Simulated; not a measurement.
# La4Ta4O16F, revPBE: a self-consistent calculation at fixed positions

Program: an electronic-structure code (development build), plane waves with its own PAW datasets. The cell is a crystal's, with a point defect. It was generated, and needn't be a real material.

## Input

Lengths are in Å, energies in eV and positions fractional. Keys for the starting density, mixing and convergence are left out.

```yaml
crystal:
  lattice:
    - [8.044998, -0.020563, -0.000982]
    - [2.030528, -7.637927, -0.01248]
    - [0.000703, -0.00934, -5.845493]
  atoms:
    - { symbol: La, position: [0.110535, 0.659755, 0.82598] }
    - { symbol: La, position: [0.559017, 0.663281, 0.819582] }
    - { symbol: La, position: [0.420204, 0.33829, 0.332304] }
    - { symbol: La, position: [0.909446, 0.32683, 0.330301] }
    - { symbol: Ta, position: [0.210221, 0.16745, 0.81673] }
    - { symbol: Ta, position: [0.698516, 0.172775, 0.804133] }
    - { symbol: Ta, position: [0.291517, 0.843091, 0.292273] }
    - { symbol: Ta, position: [0.778742, 0.829695, 0.300174] }
    - { symbol: O, position: [0.142705, 0.397391, 0.598048] }
    - { symbol: O, position: [0.662966, 0.411315, 0.612985] }
    - { symbol: O, position: [0.341582, 0.619827, 0.073453] }
    - { symbol: O, position: [0.867837, 0.604091, 0.057554] }
    - { symbol: O, position: [0.167874, 0.329331, 0.042502] }
    - { symbol: O, position: [0.658518, 0.343541, 0.050911] }
    - { symbol: O, position: [0.343213, 0.671709, 0.56243] }
    - { symbol: O, position: [0.831249, 0.682907, 0.553558] }
    - { symbol: O, position: [0.238087, 0.069055, 0.432138] }
    - { symbol: O, position: [0.740584, 0.063241, 0.449273] }
    - { symbol: O, position: [0.262091, 0.962636, 0.960709] }
    - { symbol: O, position: [0.748739, 0.933561, 0.943183] }
    - { symbol: O, position: [0.464208, 0.163083, 0.749702] }
    - { symbol: O, position: [0.954823, 0.197863, 0.731878] }
    - { symbol: O, position: [0.068045, 0.807285, 0.255356] }
    - { symbol: O, position: [0.546593, 0.816003, 0.243107] }
    - { symbol: F, position: [0.396819, 0.95007, 0.9994] }
kpoints:
  mp_grid: { grid: [3, 3, 3], shift: [0.5, 0.0, 0.0] }
magnetization:
  spin_polarized: false
scf:
  occupations: { method: fermi_dirac, width: 0.0173 }
  lower_state_search: "off"
hamiltonian:
  pseudopotentials: { kind: paw }
  xc: revpbe
basis:
  ecutwfc: 420
```

## Result

- Free energy: -74720.1931 eV per cell, -2988.8077 eV per atom (its zero depends on the PAW datasets)
- Energy extrapolated to zero smearing: -74720.1834 eV per cell
- Valence electrons: 199
- k-points at the start of the run: 14
- Spin: not polarised

Electrons near each atom are the smooth valence density's integral over a sphere (radii in Å: La 1.40, Ta 1.40, O 0.95, F 0.96). The spheres may overlap, only waves up to 11 Å⁻¹ are summed, and the values aren't ionic charges.

| Atom | Electrons |
|---|---|
| La 1 | 8.20 |
| La 2 | 8.28 |
| La 3 | 8.05 |
| La 4 | 8.07 |
| Ta 5 | 12.29 |
| Ta 6 | 11.54 |
| Ta 7 | 11.90 |
| Ta 8 | 11.60 |
| O 9 | 5.66 |
| O 10 | 5.70 |
| O 11 | 5.75 |
| O 12 | 5.61 |
| O 13 | 5.77 |
| O 14 | 5.72 |
| O 15 | 5.73 |
| O 16 | 5.72 |
| O 17 | 5.71 |
| O 18 | 5.69 |
| O 19 | 7.12 |
| O 20 | 5.68 |
| O 21 | 5.78 |
| O 22 | 5.68 |
| O 23 | 5.72 |
| O 24 | 5.83 |
| F 25 | 7.75 |

Long-wave Fourier components of the smooth valence density, as the integral over the cell of the density times exp(-iG·r), in electrons:

| h k l | d, Å | Re | Im |
|---|---|---|---|
| 1 0 0 | 7.770 | -8.66 | -6.29 |
| 0 1 0 | 7.633 | 11.2 | 2.01 |
| 1 1 0 | 6.327 | -4.12 | -8.33 |
| 0 0 1 | 5.846 | 8.57 | 2.35 |
| 1 -1 0 | 4.852 | -9.09 | -0.45 |
| 1 0 -1 | 4.672 | -5.14 | -6.18 |
| 1 0 1 | 4.670 | -7.20 | -7.87 |
| 0 1 1 | 4.648 | 32.4 | -0.35 |
| 0 1 -1 | 4.634 | -22.0 | 7.63 |
| 1 1 1 | 4.298 | -5.63 | -4.65 |
| 1 1 -1 | 4.289 | -3.38 | -4.61 |
| 2 1 0 | 3.895 | -37.5 | 4.32 |
| 2 0 0 | 3.885 | -35.3 | 1.82 |
| 1 2 0 | 3.842 | -7.47 | -5.20 |

This state isn't known to be the ground state.
